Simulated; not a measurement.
# Sb4Nb2, LDA: a self-consistent calculation at fixed positions

Program: an electronic-structure code (development build), plane waves with its own PAW datasets. The cell is disordered. It was generated, and needn't be a real material.

## Input

Lengths are in Å, energies in eV and positions fractional. Keys for the starting density, mixing and convergence are left out.

```yaml
crystal:
  lattice:
    - [4.885829, -0.135712, 0.187927]
    - [0.336783, 6.099907, 0.218707]
    - [0.158211, -0.195092, 5.149646]
  atoms:
    - { symbol: Sb, position: [0.627749, 0.249156, 0.651441] }
    - { symbol: Sb, position: [0.515535, 0.421063, 0.158919] }
    - { symbol: Sb, position: [0.001152, 0.608637, 0.327193] }
    - { symbol: Sb, position: [0.589102, 0.703025, 0.727148] }
    - { symbol: Nb, position: [0.074292, 0.97134, 0.844708] }
    - { symbol: Nb, position: [0.540209, 0.93383, 0.231189] }
kpoints:
  mp_grid: { grid: [4, 3, 4], shift: [0.5, 0.0, 0.5] }
magnetization:
  spin_polarized: false
scf:
  occupations: { method: fermi_dirac }
  lower_state_search: "off"
hamiltonian:
  pseudopotentials: { kind: paw }
  xc: lda
basis:
  ecutwfc: 420
```

## Result

- Free energy: -34223.9812 eV per cell, -5703.9969 eV per atom (its zero depends on the PAW datasets)
- Energy extrapolated to zero smearing: -34223.8834 eV per cell
- Valence electrons: 86
- k-points at the start of the run: 24
- Spin: not polarised

Electrons near each atom are the smooth valence density's integral over a sphere (radii in Å: Sb 1.40, Nb 1.40). The spheres may overlap, only waves up to 11 Å⁻¹ are summed, and the values aren't ionic charges.

| Atom | Electrons |
|---|---|
| Sb 1 | 13.26 |
| Sb 2 | 13.29 |
| Sb 3 | 13.17 |
| Sb 4 | 13.32 |
| Nb 5 | 11.03 |
| Nb 6 | 11.17 |

Long-wave Fourier components of the smooth valence density, as its integral over the cell times exp(-iG·r), in electrons:

| h k l | d, Å | Re | Im |
|---|---|---|---|
| 0 1 0 | 6.111 | -4.31 | 7.79 |
| 0 0 1 | 5.143 | -0.99 | -0.72 |
| 1 0 0 | 4.877 | -19.0 | 14.0 |
| 0 1 -1 | 3.939 | 2.49 | -11.2 |
| 0 1 1 | 3.930 | 7.39 | 11.5 |
| 1 1 0 | 3.867 | 6.12 | 4.26 |
| 1 -1 0 | 3.760 | 0.88 | -12.5 |
| 1 0 1 | 3.670 | -7.37 | -7.37 |
| 1 0 -1 | 3.421 | 3.62 | -4.78 |
| 1 1 1 | 3.174 | 19.8 | 10.3 |
| 1 -1 1 | 3.119 | 10.4 | 12.2 |
| 0 2 0 | 3.055 | 1.30 | 1.23 |
| 1 1 -1 | 3.013 | -4.65 | -18.3 |
| 1 -1 -1 | 2.958 | 14.5 | -9.97 |

This state isn't known to be the ground state.
